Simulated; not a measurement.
# Zn4P4Ca2, PBE: a self-consistent calculation at fixed positions

Program: an electronic-structure code (development build), plane waves with its own PAW datasets. The cell is disordered. It was generated, and needn't be a real material.

## Input

Lengths are in Å, energies in eV and positions fractional. Keys for the starting density, mixing and convergence are left out.

```yaml
crystal:
  lattice:
    - [4.646235, -1.161482, 1.217648]
    - [0.397244, 6.857373, -0.295595]
    - [0.290108, -0.765412, 6.78651]
  atoms:
    - { symbol: Zn, position: [0.619131, 0.330153, 0.153839] }
    - { symbol: Zn, position: [0.4817, 0.494361, 0.873266] }
    - { symbol: Zn, position: [0.740832, 0.115616, 0.777818] }
    - { symbol: Zn, position: [0.235451, 0.048488, 0.490403] }
    - { symbol: P, position: [0.62843, 0.791868, 0.128836] }
    - { symbol: P, position: [0.675119, 0.308961, 0.510131] }
    - { symbol: P, position: [0.389776, 0.792191, 0.723934] }
    - { symbol: P, position: [0.092171, 0.467553, 0.644505] }
    - { symbol: Ca, position: [0.029926, 0.648168, 0.295444] }
    - { symbol: Ca, position: [0.118685, 0.096716, 0.043362] }
kpoints:
  mp_grid: { grid: [4, 3, 3], shift: [0.0, 0.5, 0.5] }
magnetization:
  spin_polarized: false
scf:
  occupations: { method: fermi_dirac }
  lower_state_search: "off"
hamiltonian:
  pseudopotentials: { kind: paw }
  xc: pbe
basis:
  ecutwfc: 420
```

## Result

- Free energy: -19932.4333 eV per cell, -1993.2433 eV per atom (its zero depends on the PAW datasets)
- Energy extrapolated to zero smearing: -19932.3491 eV per cell
- Valence electrons: 88
- k-points at the start of the run: 19
- Spin: not polarised

Electrons near each atom are the smooth valence density's integral over a sphere (radii in Å: Zn 1.40, P 1.39, Ca 1.40). The spheres may overlap, only waves up to 11 Å⁻¹ are summed, and the values aren't ionic charges.

| Atom | Electrons |
|---|---|
| Zn 1 | 11.16 |
| Zn 2 | 11.18 |
| Zn 3 | 11.19 |
| Zn 4 | 11.05 |
| P 5 | 4.25 |
| P 6 | 4.44 |
| P 7 | 4.22 |
| P 8 | 4.21 |
| Ca 9 | 8.48 |
| Ca 10 | 8.48 |

Long-wave Fourier components of the smooth valence density, as its integral over the cell times exp(-iG·r), in electrons:

| h k l | d, Å | Re | Im |
|---|---|---|---|
| 0 1 0 | 6.716 | 1.04 | -15.3 |
| 0 0 1 | 6.465 | 6.29 | 2.99 |
| 0 1 -1 | 4.907 | -11.3 | -7.98 |
| 1 0 0 | 4.642 | -8.00 | 0.84 |
| 0 1 1 | 4.442 | -3.62 | -0.13 |
| 1 0 1 | 4.429 | -12.0 | 1.81 |
| 1 -1 1 | 4.125 | -8.43 | 7.84 |
| 1 -1 0 | 4.124 | 1.12 | -12.3 |
| 1 1 0 | 3.572 | 19.2 | -0.22 |
| 1 1 1 | 3.380 | 11.6 | 12.1 |
| 0 2 0 | 3.358 | 9.35 | -12.7 |
| 1 0 -1 | 3.339 | -6.59 | 17.1 |
| 0 0 2 | 3.232 | -3.06 | -0.08 |
| 1 0 2 | 3.110 | 6.05 | -19.4 |

This state isn't known to be the ground state.
